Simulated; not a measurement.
# O2Pa2Br6, r2SCAN: a self-consistent calculation at fixed positions

Program: an electronic-structure code (development build), plane waves with its own PAW datasets. The cell is a crystal's, with a point defect. It was generated, and needn't be a real material.

## Input

Lengths are in Å, energies in eV and positions fractional. Keys for the starting density, mixing and convergence are left out.

```yaml
crystal:
  lattice:
    - [0.004558, 3.880524, 0.005412]
    - [8.457876, -1.930305, -0.016177]
    - [3.762983, -0.00754, -8.563386]
  atoms:
    - { symbol: O, position: [0.739584, 0.462832, 0.576052] }
    - { symbol: O, position: [0.249246, 0.534513, 0.419551] }
    - { symbol: Pa, position: [0.181629, 0.385332, 0.691765] }
    - { symbol: Br, position: [0.787358, 0.612657, 0.313995] }
    - { symbol: Br, position: [0.333369, 0.660203, 0.753114] }
    - { symbol: Pa, position: [0.692807, 0.342703, 0.253937] }
    - { symbol: Br, position: [0.592362, 0.229942, 0.932219] }
    - { symbol: Br, position: [0.376555, 0.776626, 0.067537] }
    - { symbol: Br, position: [0.038502, 0.103834, 0.647506] }
    - { symbol: Br, position: [0.962501, 0.916293, 0.340273] }
kpoints:
  mp_grid: { grid: [5, 3, 2], shift: [0.0, 0.0, 0.0] }
magnetization:
  spin_polarized: false
scf:
  occupations: { method: fermi_dirac }
  lower_state_search: "off"
hamiltonian:
  pseudopotentials: { kind: paw }
  xc: r2scan
basis:
  ecutwfc: 500
```

## Result

- Free energy: -45212.8017 eV per cell, -4521.2802 eV per atom (its zero depends on the PAW datasets)
- Energy extrapolated to zero smearing: -45212.7033 eV per cell
- Valence electrons: 80
- k-points at the start of the run: 16
- Spin: not polarised

Electrons near each atom are the smooth valence density's integral over a sphere (radii in Å: O 0.95, Pa 1.40, Br 1.40). The spheres may overlap, only waves up to 11 Å⁻¹ are summed, and the values aren't ionic charges.

| Atom | Electrons |
|---|---|
| O 1 | 5.74 |
| O 2 | 5.55 |
| Pa 3 | 9.86 |
| Br 4 | 6.26 |
| Br 5 | 6.15 |
| Pa 6 | 9.57 |
| Br 7 | 6.17 |
| Br 8 | 5.98 |
| Br 9 | 6.18 |
| Br 10 | 6.02 |

Long-wave Fourier components of the smooth valence density, as its integral over the cell times exp(-iG·r), in electrons:

| h k l | d, Å | Re | Im |
|---|---|---|---|
| 0 0 1 | 8.557 | -12.6 | -0.50 |
| 0 1 0 | 7.740 | -21.0 | -7.35 |
| 0 1 1 | 7.421 | 18.4 | 0.61 |
| 0 1 -1 | 4.848 | 3.03 | 2.83 |
| 0 1 2 | 4.616 | 0.95 | 5.14 |
| 0 0 2 | 4.279 | -12.2 | -1.44 |
| 0 2 1 | 4.224 | -12.7 | -0.83 |
| 0 2 0 | 3.870 | 1.72 | 5.49 |
| 1 0 0 | 3.767 | 0.76 | -0.39 |
| 1 -1 0 | 3.761 | -2.11 | 0.95 |
| 0 2 2 | 3.711 | 6.91 | -3.61 |
| 1 -1 -1 | 3.579 | 3.45 | -3.28 |
| 1 0 1 | 3.576 | 1.62 | 1.06 |
| 1 0 -1 | 3.332 | -20.1 | -1.24 |

This state isn't known to be the ground state.
